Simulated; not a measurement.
# Zn3Au, r2SCAN: a self-consistent calculation at fixed positions

Program: an electronic-structure code (development build), plane waves with its own PAW datasets. The cell is a known structure type with other elements put in, then strained and with its atoms displaced. It was generated, and needn't be a real material.

## Input

Lengths are in Å, energies in eV and positions fractional. Keys for the starting density, mixing and convergence are left out.

```yaml
crystal:
  lattice:
    - [-0.003761, 3.095272, 3.122925]
    - [3.133368, -0.018278, 3.137442]
    - [3.114862, 3.091282, 0.000228]
  atoms:
    - { symbol: Zn, position: [0.226899, 0.258125, 0.261395] }
    - { symbol: Zn, position: [0.747732, 0.750032, 0.747755] }
    - { symbol: Zn, position: [0.991323, 0.01325, 0.00047] }
    - { symbol: Au, position: [0.507815, 0.512712, 0.489251] }
kpoints:
  mp_grid: { grid: [5, 5, 5], shift: [0.5, 0.0, 0.0] }
magnetization:
  spin_polarized: false
scf:
  occupations: { method: methfessel_paxton, width: 0.2659 }
  lower_state_search: "off"
hamiltonian:
  pseudopotentials: { kind: paw }
  xc: r2scan
basis:
  ecutwfc: 500
```

## Result

- Free energy: -23140.8295 eV per cell, -5785.2074 eV per atom (its zero depends on the PAW datasets)
- Energy extrapolated to zero smearing: -23140.8299 eV per cell
- Valence electrons: 55
- k-points at the start of the run: 63
- Spin: not polarised

Electrons near each atom are the smooth valence density's integral over a sphere (radii in Å: Zn 1.40, Au 1.40). The spheres may overlap, only waves up to 11 Å⁻¹ are summed, and the values aren't ionic charges.

| Atom | Electrons |
|---|---|
| Zn 1 | 11.35 |
| Zn 2 | 11.34 |
| Zn 3 | 11.20 |
| Au 4 | 17.96 |

Long-wave Fourier components of the smooth valence density, as its integral over the cell times exp(-iG·r), in electrons:

| h k l | d, Å | Re | Im |
|---|---|---|---|
| 0 1 0 | 3.622 | -4.74 | 0.32 |
| 1 0 0 | 3.599 | -3.04 | 1.26 |
| 1 1 1 | 3.594 | -4.17 | 0.54 |
| 0 0 1 | 3.593 | -5.00 | -0.91 |
| 1 1 0 | 3.130 | 3.46 | -2.77 |
| 0 1 1 | 3.126 | 3.55 | 0.04 |
| 1 0 1 | 3.102 | 3.49 | -0.21 |
| 1 2 1 | 2.217 | 28.8 | -1.96 |
| 1 -1 0 | 2.210 | 28.7 | 2.64 |
| 0 1 -1 | 2.208 | 28.7 | -1.71 |
| 1 0 -1 | 2.207 | 28.6 | 0.92 |
| 2 1 1 | 2.198 | 28.6 | 0.69 |
| 1 1 2 | 2.194 | 28.6 | -0.23 |
| 1 2 0 | 1.892 | -0.34 | 0.64 |

This state isn't known to be the ground state.
